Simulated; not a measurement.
# ONC2H7, PBE: a self-consistent calculation at fixed positions

Program: an electronic-structure code (development build), plane waves with its own PAW datasets. The system is an isolated atom, molecule or cluster in a periodic box.

## Input

Lengths are in Å, energies in eV and positions fractional. Keys for the starting density, mixing and convergence are left out.

```yaml
crystal:
  lattice:
    - [13.690057, 0.0, 0.0]
    - [0.0, 15.435088, 0.0]
    - [0.0, 0.0, 14.11873]
  atoms:
    - { symbol: O, position: [0.518848028, 0.634735871, 0.570277631] }
    - { symbol: "N", position: [0.515941111, 0.57899075, 0.492268499] }
    - { symbol: C, position: [0.48188285, 0.493089655, 0.525210795] }
    - { symbol: C, position: [0.47962836, 0.431226235, 0.43865686] }
    - { symbol: H, position: [0.588176735, 0.623070083, 0.600680511] }
    - { symbol: H, position: [0.445337538, 0.607161774, 0.449433561] }
    - { symbol: H, position: [0.533968727, 0.472382123, 0.568565281] }
    - { symbol: H, position: [0.411823265, 0.499999435, 0.553488649] }
    - { symbol: H, position: [0.420983021, 0.44691059, 0.399674424] }
    - { symbol: H, position: [0.484373649, 0.365264129, 0.467558372] }
    - { symbol: H, position: [0.545925747, 0.44678948, 0.399319489] }
kpoints:
  mp_grid: { grid: [1, 1, 1], shift: [0.0, 0.0, 0.0] }
magnetization:
  spin_polarized: false
scf:
  occupations: { method: gaussian, width: 0.1764 }
  lower_state_search: "off"
hamiltonian:
  pseudopotentials: { kind: paw }
  xc: pbe
basis:
  ecutwfc: 420
```

## Result

- Free energy: -1562.5641 eV per cell, -142.0513 eV per atom (its zero depends on the PAW datasets)
- Energy extrapolated to zero smearing: -1562.5641 eV per cell
- Valence electrons: 26
- k-points at the start of the run: 1
- Spin: not polarised

Electrons near each atom are the smooth valence density's integral over a sphere (radii in Å: O 0.95, N 1.02, C 1.06, H 0.66). The spheres may overlap, only waves up to 11 Å⁻¹ are summed, and the values aren't ionic charges.

| Atom | Electrons |
|---|---|
| O 1 | 5.88 |
| N 2 | 5.33 |
| C 3 | 4.85 |
| C 4 | 4.70 |
| H 5 | 0.85 |
| H 6 | 0.70 |
| H 7 | 1.02 |
| H 8 | 0.95 |
| H 9 | 1.00 |
| H 10 | 0.86 |
| H 11 | 0.88 |

Long-wave Fourier components of the smooth valence density, as its integral over the cell times exp(-iG·r), in electrons:

| h k l | d, Å | Re | Im |
|---|---|---|---|
| 0 1 0 | 15.435 | -21.6 | 4.79 |
| 0 0 1 | 14.119 | -23.8 | 1.06 |
| 1 0 0 | 13.690 | -24.8 | -0.15 |
| 0 1 1 | 10.418 | 16.8 | -4.79 |
| 0 1 -1 | 10.418 | 22.8 | -4.02 |
| 1 1 0 | 10.242 | 19.4 | -4.21 |
| 1 -1 0 | 10.242 | 21.8 | 5.04 |
| 1 0 1 | 9.828 | 22.0 | -0.85 |
| 1 0 -1 | 9.828 | 23.4 | 1.21 |
| 1 1 1 | 8.290 | -14.5 | 3.98 |
| 1 1 -1 | 8.290 | -21.2 | 3.72 |
| 1 -1 1 | 8.290 | -22.4 | -4.03 |
| 1 -1 -1 | 8.290 | -17.6 | -5.31 |
| 0 2 0 | 7.718 | 11.2 | -5.89 |

This state isn't known to be the ground state.
